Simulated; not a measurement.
# Ta2Sb2, PBE: a self-consistent calculation at fixed positions

Program: an electronic-structure code (development build), plane waves with its own PAW datasets. The cell is a known structure type with other elements put in, then strained and with its atoms displaced. It was generated, and needn't be a real material.

## Input

Lengths are in Å, energies in eV and positions fractional. Keys for the starting density, mixing and convergence are left out.

```yaml
crystal:
  lattice:
    - [2.117684, 3.782829, 0.003646]
    - [-2.161743, 3.808266, -0.055585]
    - [0.078436, -0.03971, 5.402571]
  atoms:
    - { symbol: Ta, position: [0.013682, 0.990615, 0.999125] }
    - { symbol: Ta, position: [0.009226, 0.998074, 0.510982] }
    - { symbol: Sb, position: [0.344513, 0.32142, 0.24804] }
    - { symbol: Sb, position: [0.658998, 0.66879, 0.747505] }
kpoints:
  mp_grid: { grid: [5, 5, 4], shift: [0.0, 0.0, 0.5] }
magnetization:
  spin_polarized: false
scf:
  occupations: { method: fermi_dirac }
  lower_state_search: "off"
hamiltonian:
  pseudopotentials: { kind: paw }
  xc: pbe
basis:
  ecutwfc: 420
```

## Result

- Free energy: -32832.1202 eV per cell, -8208.0300 eV per atom (its zero depends on the PAW datasets)
- Energy extrapolated to zero smearing: -32832.0372 eV per cell
- Valence electrons: 56
- k-points at the start of the run: 50
- Spin: not polarised

Electrons near each atom are the smooth valence density's integral over a sphere (radii in Å: Ta 1.40, Sb 1.40). The spheres may overlap, only waves up to 11 Å⁻¹ are summed, and the values aren't ionic charges.

| Atom | Electrons |
|---|---|
| Ta 1 | 11.37 |
| Ta 2 | 11.38 |
| Sb 3 | 13.38 |
| Sb 4 | 13.42 |

Long-wave Fourier components of the smooth valence density, as its integral over the cell times exp(-iG·r), in electrons:

| h k l | d, Å | Re | Im |
|---|---|---|---|
| 0 0 1 | 5.401 | -0.02 | 0.78 |
| 1 1 0 | 3.795 | 6.37 | -0.82 |
| 0 1 0 | 3.745 | 6.81 | 0.29 |
| 1 0 0 | 3.709 | 4.84 | -1.06 |
| 1 1 -1 | 3.126 | -16.0 | -0.49 |
| 0 1 -1 | 3.124 | 16.3 | 0.06 |
| 1 1 1 | 3.085 | 15.9 | 1.20 |
| 1 0 1 | 3.083 | -15.1 | 0.28 |
| 0 1 1 | 3.033 | -15.8 | 0.12 |
| 1 0 -1 | 3.032 | 14.9 | -1.08 |
| 0 0 2 | 2.700 | -5.13 | -1.18 |
| 0 1 -2 | 2.224 | 14.3 | 0.83 |
| 1 1 -2 | 2.215 | 14.6 | 0.16 |
| 1 0 2 | 2.201 | 15.2 | -0.98 |

This state isn't known to be the ground state.
